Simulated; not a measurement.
# La2Ni2O2P2Br, r2SCAN: a self-consistent calculation at fixed positions

Program: an electronic-structure code (development build), plane waves with its own PAW datasets. The cell is a crystal's, with a point defect. It was generated, and needn't be a real material.

## Input

Lengths are in Å, energies in eV and positions fractional. Keys for the starting density, mixing and convergence are left out.

```yaml
crystal:
  lattice:
    - [4.244805, -0.000628, 0.142058]
    - [-0.000628, 4.198198, 0.019104]
    - [0.28439, 0.038244, 8.611651]
  atoms:
    - { symbol: La, position: [0.231142, 0.278505, 0.159266] }
    - { symbol: La, position: [0.749963, 0.767053, 0.844447] }
    - { symbol: Ni, position: [0.747524, 0.2485, 0.498721] }
    - { symbol: Ni, position: [0.255959, 0.739224, 0.498776] }
    - { symbol: O, position: [0.76397, 0.263059, 0.003676] }
    - { symbol: O, position: [0.242192, 0.752242, 0.003001] }
    - { symbol: P, position: [0.270294, 0.254113, 0.620354] }
    - { symbol: P, position: [0.757495, 0.754697, 0.373913] }
    - { symbol: Br, position: [0.754815, 0.655749, 0.172523] }
kpoints:
  mp_grid: { grid: [4, 4, 2], shift: [0.0, 0.5, 0.5] }
magnetization:
  spin_polarized: false
scf:
  occupations: { method: fermi_dirac, width: 0.1483 }
  lower_state_search: "off"
hamiltonian:
  pseudopotentials: { kind: paw }
  xc: r2scan
basis:
  ecutwfc: 500
```

## Result

- Free energy: -29671.9800 eV per cell, -3296.8867 eV per atom (its zero depends on the PAW datasets)
- Energy extrapolated to zero smearing: -29671.8407 eV per cell
- Valence electrons: 87
- k-points at the start of the run: 16
- Spin: not polarised

Electrons near each atom are the smooth valence density's integral over a sphere (radii in Å: La 1.40, Ni 1.38, O 0.95, P 1.39, Br 1.40). The spheres may overlap, only waves up to 11 Å⁻¹ are summed, and the values aren't ionic charges.

| Atom | Electrons |
|---|---|
| La 1 | 8.36 |
| La 2 | 8.13 |
| Ni 3 | 17.78 |
| Ni 4 | 17.75 |
| O 5 | 5.71 |
| O 6 | 5.70 |
| P 7 | 4.63 |
| P 8 | 5.65 |
| Br 9 | 7.17 |

Long-wave Fourier components of the smooth valence density, as its integral over the cell times exp(-iG·r), in electrons:

| h k l | d, Å | Re | Im |
|---|---|---|---|
| 0 0 1 | 8.597 | -16.0 | -6.22 |
| 0 0 2 | 4.298 | 34.5 | -3.53 |
| 1 0 0 | 4.238 | 0.55 | 4.31 |
| 0 1 0 | 4.198 | -4.18 | 3.54 |
| 1 0 1 | 3.905 | -0.01 | 1.00 |
| 0 1 1 | 3.786 | -3.33 | 5.04 |
| 0 1 -1 | 3.759 | 1.90 | -1.43 |
| 1 0 -1 | 3.705 | 4.06 | 2.91 |
| 1 0 2 | 3.123 | -9.58 | -1.86 |
| 0 1 2 | 3.017 | -9.01 | 1.29 |
| 0 1 -2 | 2.990 | 8.87 | -3.72 |
| 1 -1 0 | 2.983 | -22.8 | 0.89 |
| 1 1 0 | 2.981 | 22.5 | -0.26 |
| 1 0 -2 | 2.922 | 7.68 | -1.27 |

This state isn't known to be the ground state.
